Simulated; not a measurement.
# H12Cl, PBE: a self-consistent calculation at fixed positions

Program: an electronic-structure code (development build), plane waves with its own PAW datasets. The cell is a crystal's, with a point defect. It was generated, and needn't be a real material.

## Input

Lengths are in Å, energies in eV and positions fractional. Keys for the starting density, mixing and convergence are left out.

```yaml
crystal:
  lattice:
    - [0.022941, 2.831578, 2.759989]
    - [2.834799, 4.0e-05, 2.78289]
    - [2.826133, 2.845813, 0.008706]
  atoms:
    - { symbol: H, position: [0.000696, 0.985578, 0.351321] }
    - { symbol: H, position: [0.308807, 0.722819, 0.985574] }
    - { symbol: Cl, position: [0.003003, 0.954678, 0.679427] }
    - { symbol: H, position: [0.647967, 0.31683, 0.041585] }
    - { symbol: H, position: [0.299143, 0.003959, 0.99344] }
    - { symbol: H, position: [0.990353, 0.363713, 0.63513] }
    - { symbol: H, position: [0.649227, 0.007116, 0.990652] }
    - { symbol: H, position: [0.964174, 0.689057, 0.338511] }
    - { symbol: H, position: [0.333677, 0.05493, 0.660855] }
    - { symbol: H, position: [0.993577, 0.313148, 0.01177] }
    - { symbol: H, position: [0.674725, 0.005528, 0.314366] }
    - { symbol: H, position: [0.9793, 0.65327, 0.053456] }
    - { symbol: H, position: [0.963175, 0.986272, 0.030062] }
kpoints:
  mp_grid: { grid: [6, 6, 6], shift: [0.5, 0.5, 0.5] }
magnetization:
  spin_polarized: false
scf:
  occupations: { method: gaussian, width: 0.0619 }
  lower_state_search: "off"
hamiltonian:
  pseudopotentials: { kind: paw }
  xc: pbe
basis:
  ecutwfc: 420
```

## Result

- Free energy: -1247.9939 eV per cell, -95.9995 eV per atom (its zero depends on the PAW datasets)
- Energy extrapolated to zero smearing: -1247.9924 eV per cell
- Valence electrons: 19
- k-points at the start of the run: 108
- Spin: not polarised

Electrons near each atom are the smooth valence density's integral over a sphere (radii in Å: H 0.66, Cl 1.28). The spheres may overlap, only waves up to 11 Å⁻¹ are summed, and the values aren't ionic charges.

| Atom | Electrons |
|---|---|
| H 1 | 0.93 |
| H 2 | 0.73 |
| Cl 3 | 7.71 |
| H 4 | 0.67 |
| H 5 | 0.74 |
| H 6 | 0.73 |
| H 7 | 0.88 |
| H 8 | 0.74 |
| H 9 | 0.76 |
| H 10 | 0.68 |
| H 11 | 0.73 |
| H 12 | 0.86 |
| H 13 | 0.98 |

Long-wave Fourier components of the smooth valence density, as its integral over the cell times exp(-iG·r), in electrons:

| h k l | d, Å | Re | Im |
|---|---|---|---|
| 0 1 0 | 3.255 | 5.80 | 0.96 |
| 1 1 1 | 3.254 | 0.83 | 2.07 |
| 0 0 1 | 3.241 | 1.25 | 2.34 |
| 1 0 0 | 3.219 | 5.75 | 0.21 |
| 1 0 1 | 2.839 | -0.18 | 2.05 |
| 0 1 1 | 2.819 | -0.75 | 1.91 |
| 1 1 0 | 2.767 | 2.62 | 1.02 |
| 1 1 2 | 2.005 | -0.81 | -1.28 |
| 1 -1 0 | 1.995 | 0.30 | -0.76 |
| 0 1 -1 | 1.986 | -0.52 | -1.04 |
| 1 2 1 | 1.986 | -1.70 | 0.29 |
| 2 1 1 | 1.976 | -1.67 | 0.95 |
| 1 0 -1 | 1.964 | -1.48 | -0.65 |
| 1 0 2 | 1.710 | -0.58 | -0.66 |

This state isn't known to be the ground state.
